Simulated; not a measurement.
# Si2P2Sc, PBE: a self-consistent calculation at fixed positions

Program: an electronic-structure code (development build), plane waves with its own PAW datasets. The cell is a known structure type with other elements put in, then strained and with its atoms displaced. It was generated, and needn't be a real material.

## Input

Lengths are in Å, energies in eV and positions fractional. Keys for the starting density, mixing and convergence are left out.

```yaml
crystal:
  lattice:
    - [0.007565, 4.147471, 0.028993]
    - [4.161033, 0.007565, -0.050041]
    - [2.144575, 2.042594, -4.984983]
  atoms:
    - { symbol: Si, position: [0.356266, 0.295846, 0.319298] }
    - { symbol: Si, position: [0.586334, 0.651462, 0.801607] }
    - { symbol: P, position: [0.750202, 0.290291, 0.489831] }
    - { symbol: P, position: [0.238038, 0.806659, 0.531138] }
    - { symbol: Sc, position: [0.009291, 0.100015, 0.896351] }
kpoints:
  mp_grid: { grid: [5, 5, 4], shift: [0.0, 0.5, 0.5] }
magnetization:
  spin_polarized: false
scf:
  occupations: { method: gaussian, width: 0.0162 }
  lower_state_search: "off"
hamiltonian:
  pseudopotentials: { kind: paw }
  xc: pbe
basis:
  ecutwfc: 420
```

## Result

- Free energy: -4916.7617 eV per cell, -983.3523 eV per atom (its zero depends on the PAW datasets)
- Energy extrapolated to zero smearing: -4916.7616 eV per cell
- Valence electrons: 29
- k-points at the start of the run: 50
- Spin: not polarised

Electrons near each atom are the smooth valence density's integral over a sphere (radii in Å: Si 1.40, P 1.39, Sc 1.40). The spheres may overlap, only waves up to 11 Å⁻¹ are summed, and the values aren't ionic charges.

| Atom | Electrons |
|---|---|
| Si 1 | 4.17 |
| Si 2 | 3.44 |
| P 3 | 4.78 |
| P 4 | 5.08 |
| Sc 5 | 9.51 |

Long-wave Fourier components of the smooth valence density, as its integral over the cell times exp(-iG·r), in electrons:

| h k l | d, Å | Re | Im |
|---|---|---|---|
| 0 0 1 | 4.973 | -0.28 | 5.84 |
| 0 1 1 | 3.871 | 3.44 | 1.28 |
| 1 0 0 | 3.847 | 4.98 | -0.99 |
| 1 0 1 | 3.809 | 4.44 | 4.72 |
| 0 1 0 | 3.805 | 4.79 | -4.79 |
| 1 1 1 | 2.943 | 4.97 | 0.90 |
| 1 -1 0 | 2.931 | 3.80 | 2.14 |
| 0 1 2 | 2.624 | 5.66 | 2.85 |
| 1 0 -1 | 2.607 | 4.51 | -3.15 |
| 1 0 2 | 2.572 | 1.89 | 4.62 |
| 0 1 -1 | 2.563 | 2.56 | -4.65 |
| 1 -1 -1 | 2.556 | 7.82 | 0.64 |
| 1 1 2 | 2.541 | 6.49 | 2.16 |
| 1 1 0 | 2.525 | 5.93 | -4.18 |

This state isn't known to be the ground state.
